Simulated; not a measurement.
# RhTe2, RPBE: a self-consistent calculation at fixed positions

Program: an electronic-structure code (development build), plane waves with its own PAW datasets. The cell matches entry 1538719 of the Crystallography Open Database, at 1.043 times its volume per atom.

## Input

Lengths are in Å, energies in eV and positions fractional. Keys for the starting density, mixing and convergence are left out.

```yaml
crystal:
  lattice:
    - [3.98527015, 0.0, 0.0]
    - [-1.99263508, 3.45134536, 0.0]
    - [0.0, 0.0, 5.5185344]
  atoms:
    - { symbol: Rh, position: [0.0, 0.0, 0.0] }
    - { symbol: Te, position: [0.3333, 0.6667, 0.25] }
    - { symbol: Te, position: [0.6667, 0.3333, 0.75] }
kpoints:
  mp_grid: { grid: [5, 5, 3], shift: [0.0, 0.0, 0.5] }
magnetization:
  spin_polarized: false
scf:
  occupations: { method: fermi_dirac }
  lower_state_search: "off"
hamiltonian:
  pseudopotentials: { kind: paw }
  xc: rpbe
basis:
  ecutwfc: 420
```

## Result

- Free energy: -20389.1034 eV per cell, -6796.3678 eV per atom (its zero depends on the PAW datasets)
- Energy extrapolated to zero smearing: -20389.0685 eV per cell
- Valence electrons: 49
- k-points at the start of the run: 24
- Spin: not polarised

Electrons near each atom are the smooth valence density's integral over a sphere (radii in Å: Rh 1.40, Te 1.40). The spheres may overlap, only waves up to 11 Å⁻¹ are summed, and the values aren't ionic charges.

| Atom | Electrons |
|---|---|
| Rh 1 | 16.36 |
| Te 2 | 14.07 |
| Te 3 | 14.07 |

Long-wave Fourier components of the smooth valence density, as its integral over the cell times exp(-iG·r), in electrons:

| h k l | d, Å | Re | Im |
|---|---|---|---|
| 0 0 1 | 5.519 | 14.7 | 0.00 |
| 1 0 0 | 3.451 | 1.48 | 0.00 |
| 0 1 0 | 3.451 | 1.48 | 0.00 |
| 1 -1 0 | 3.451 | 1.47 | 0.00 |
| 1 0 1 | 2.926 | -5.35 | 0.00 |
| 1 0 -1 | 2.926 | 26.3 | 0.00 |
| 0 1 1 | 2.926 | 26.3 | 0.00 |
| 0 1 -1 | 2.926 | -5.35 | 0.00 |
| 1 -1 1 | 2.926 | 26.3 | 0.00 |
| 1 -1 -1 | 2.926 | -5.35 | 0.00 |
| 0 0 2 | 2.759 | -7.36 | 0.00 |
| 0 1 2 | 2.155 | 13.9 | 0.00 |
| 0 1 -2 | 2.155 | 14.0 | 0.00 |
| 1 0 2 | 2.155 | 14.0 | 0.00 |

This state isn't known to be the ground state.
